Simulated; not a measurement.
# OH2, a composed functional: a self-consistent calculation at fixed positions

Program: an electronic-structure code (development build), plane waves with its own PAW datasets. The system is an isolated atom, molecule or cluster in a periodic box.

## Input

Lengths are in Å, energies in eV and positions fractional. Keys for the starting density, mixing and convergence are left out.

```yaml
crystal:
  lattice:
    - [10.861461, 0.0, 0.0]
    - [0.0, 10.524674, 0.0]
    - [0.0, 0.0, 10.770347]
  atoms:
    - { symbol: O, position: [0.472962227, 0.467031231, 0.48944826] }
    - { symbol: H, position: [0.547450246, 0.501514919, 0.456378217] }
    - { symbol: H, position: [0.452549754, 0.532968769, 0.543621783] }
kpoints:
  mp_grid: { grid: [1, 1, 1], shift: [0, 0, 0] }
magnetization:
  spin_polarized: false
scf:
  occupations: { method: fermi_dirac, width: 0.0218 }
hamiltonian:
  pseudopotentials: { kind: paw }
  xc:
    exchange: pbe
    correlation: pbe
    exx: [{ coeff: 0.365, omega: 0.563 }, { coeff: 0.114 }]
basis:
  ecutwfc: 420
```

## Result

- Free energy: -598.9215 eV per cell, -199.6405 eV per atom (its zero depends on the PAW datasets)
- Valence electrons: 8
- k-points at the start of the run: 1
- Spin: not polarised

Electrons near each atom are the smooth valence density's integral over a sphere (radii in Å: O 0.95, H 0.66). The spheres may overlap, only waves up to 11 Å⁻¹ are summed, and the values aren't ionic charges.

| Atom | Electrons |
|---|---|
| O 1 | 6.03 |
| H 2 | 1.09 |
| H 3 | 1.16 |

Long-wave Fourier components of the smooth valence density, as its integral over the cell times exp(-iG·r), in electrons:

| h k l | d, Å | Re | Im |
|---|---|---|---|
| 1 0 0 | 10.861 | -7.62 | -1.09 |
| 0 0 1 | 10.770 | -7.69 | -0.43 |
| 0 1 0 | 10.525 | -7.59 | -1.19 |
| 1 0 1 | 7.648 | 7.33 | 1.46 |
| 1 0 -1 | 7.648 | 7.34 | 0.65 |
| 1 1 0 | 7.558 | 7.06 | 2.17 |
| 1 -1 0 | 7.558 | 7.41 | -0.11 |
| 0 1 1 | 7.527 | 7.21 | 1.56 |
| 0 1 -1 | 7.527 | 7.41 | 0.74 |
| 1 1 1 | 6.187 | -6.70 | -2.47 |
| 1 1 -1 | 6.187 | -6.90 | -1.73 |
| 1 -1 1 | 6.187 | -7.23 | -0.31 |
| 1 -1 -1 | 6.187 | -7.05 | 0.52 |
| 2 0 0 | 5.431 | 6.59 | 1.97 |

This state isn't known to be the ground state.
